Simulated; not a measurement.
# Ca2Ni2Ga4, HSE06: a self-consistent calculation at fixed positions

Program: an electronic-structure code (development build), plane waves with its own PAW datasets. The cell is strained, with displaced atoms. It was generated, and needn't be a real material.

## Input

Lengths are in Å, energies in eV and positions fractional. Keys for the starting density, mixing and convergence are left out.

```yaml
crystal:
  lattice:
    - [3.928326, -0.151208, -0.135017]
    - [2.157262, -5.344645, -0.274939]
    - [0.231556, -0.278573, -6.77856]
  atoms:
    - { symbol: Ca, position: [0.501119, 0.142673, 0.28451] }
    - { symbol: Ca, position: [0.57335, 0.878773, 0.731391] }
    - { symbol: Ni, position: [0.225232, 0.44228, 0.748845] }
    - { symbol: Ni, position: [0.698811, 0.565509, 0.220125] }
    - { symbol: Ga, position: [0.149708, 0.675553, 0.442259] }
    - { symbol: Ga, position: [0.978609, 0.274452, 0.976597] }
    - { symbol: Ga, position: [0.782736, 0.298098, 0.537738] }
    - { symbol: Ga, position: [0.163627, 0.695883, 0.047857] }
kpoints:
  mp_grid: { grid: [3, 2, 2], shift: [0, 0, 0] }
magnetization:
  spin_polarized: false
scf:
  occupations: { method: fermi_dirac }
hamiltonian:
  pseudopotentials: { kind: paw }
  xc: hse06
basis:
  ecutwfc: 420
```

## Result

The hybrid ran on the mesh above. Its free energy and density were then corrected to a 5×4×3 mesh, by adding the change that a PBE run showed between the two meshes.

- Free energy: -30446.3255 eV per cell, -3805.7907 eV per atom (its zero depends on the PAW datasets)
- Valence electrons: 108
- k-points at the start of the run: 8
- Spin: not polarised

Electrons near each atom are the smooth valence density's integral over a sphere (radii in Å: Ca 1.40, Ni 1.38, Ga 1.40). The spheres may overlap, only waves up to 11 Å⁻¹ are summed, and the values aren't ionic charges.

| Atom | Electrons |
|---|---|
| Ca 1 | 8.65 |
| Ca 2 | 8.53 |
| Ni 3 | 18.00 |
| Ni 4 | 18.00 |
| Ga 5 | 12.25 |
| Ga 6 | 12.28 |
| Ga 7 | 12.20 |
| Ga 8 | 12.20 |

Long-wave Fourier components of the smooth valence density, as its integral over the cell times exp(-iG·r), in electrons:

| h k l | d, Å | Re | Im |
|---|---|---|---|
| 0 0 1 | 6.752 | 0.64 | -2.78 |
| 0 1 0 | 5.246 | -33.6 | -1.20 |
| 0 1 1 | 4.305 | 9.99 | 4.08 |
| 0 1 -1 | 3.997 | -13.0 | 0.02 |
| 1 1 0 | 3.756 | 0.55 | 3.17 |
| 1 0 0 | 3.585 | 8.37 | -3.14 |
| 1 1 1 | 3.413 | -17.9 | -19.2 |
| 0 0 2 | 3.376 | -6.46 | -5.01 |
| 1 0 1 | 3.210 | 25.0 | -0.53 |
| 1 1 -1 | 3.165 | 7.05 | -0.09 |
| 1 0 -1 | 3.124 | -9.37 | -11.5 |
| 0 1 2 | 2.943 | 10.9 | 1.99 |
| 0 1 -2 | 2.745 | 5.43 | -7.93 |
| 1 2 0 | 2.705 | -16.3 | 2.18 |

This state isn't known to be the ground state.
